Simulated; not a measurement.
# CH4, r2SCAN: a self-consistent calculation at fixed positions

Program: an electronic-structure code (development build), plane waves with its own PAW datasets. The system is an isolated atom, molecule or cluster in a periodic box.

## Input

Lengths are in Å, energies in eV and positions fractional. Keys for the starting density, mixing and convergence are left out.

```yaml
crystal:
  lattice:
    - [10.935825, 0.0, 0.0]
    - [0.0, 10.356728, 0.0]
    - [0.0, 0.0, 10.645538]
  atoms:
    - { symbol: C, position: [0.497476185, 0.518100598, 0.476717992], spin: 1.0 }
    - { symbol: H, position: [0.495386223, 0.425884686, 0.426358448], spin: 0.0 }
    - { symbol: H, position: [0.419415206, 0.574115314, 0.445528186], spin: 0.0 }
    - { symbol: H, position: [0.493229429, 0.503203343, 0.573641552], spin: 0.0 }
    - { symbol: H, position: [0.580584794, 0.565612973, 0.452295415], spin: 0.0 }
kpoints:
  mp_grid: { grid: [1, 1, 1], shift: [0.0, 0.0, 0.0] }
magnetization:
  spin_polarized: true
scf:
  occupations: { method: gaussian, width: 0.0119 }
hamiltonian:
  pseudopotentials: { kind: paw }
  xc: r2scan
basis:
  ecutwfc: 500
total_charge: 1
```

## Result

- Free energy: -304.7117 eV per cell, -60.9423 eV per atom (its zero depends on the PAW datasets)
- Energy extrapolated to zero smearing: -304.7117 eV per cell
- Valence electrons: 7
- k-points at the start of the run: 1
- Spin: collinear
- Total spin moment of the cell: about 1.0 μB

Electrons near each atom are the smooth valence density's integral over a sphere (radii in Å: C 1.06, H 0.66). The spheres may overlap, only waves up to 11 Å⁻¹ are summed, and the values aren't ionic charges. The spin moments are the program's own, from other spheres that don't overlap.

| Atom | Electrons | Spin moment, μB |
|---|---|---|
| C 1 | 4.47 | 0.11 |
| H 2 | 0.70 | 0.15 |
| H 3 | 0.78 | 0.08 |
| H 4 | 0.89 | 0.01 |
| H 5 | 0.83 | 0.05 |

Long-wave Fourier components of the smooth valence density, as its integral over the cell times exp(-iG·r), in electrons:

| h k l | d, Å | Re | Im |
|---|---|---|---|
| 1 0 0 | 10.936 | -6.58 | -0.10 |
| 0 0 1 | 10.646 | -6.49 | -0.97 |
| 0 1 0 | 10.357 | -6.55 | 0.77 |
| 1 0 1 | 7.628 | 6.09 | 0.98 |
| 1 0 -1 | 7.628 | 6.12 | -0.80 |
| 1 1 0 | 7.520 | 6.18 | -0.59 |
| 1 -1 0 | 7.520 | 6.16 | 0.77 |
| 0 1 1 | 7.423 | 6.18 | 0.14 |
| 0 1 -1 | 7.423 | 5.98 | -1.62 |
| 1 1 1 | 6.142 | -5.81 | -0.23 |
| 1 1 -1 | 6.142 | -5.66 | 1.38 |
| 1 -1 1 | 6.142 | -5.63 | -1.53 |
| 1 -1 -1 | 6.142 | -5.81 | 0.06 |
| 2 0 0 | 5.468 | 5.48 | 0.18 |

This state isn't known to be the ground state.
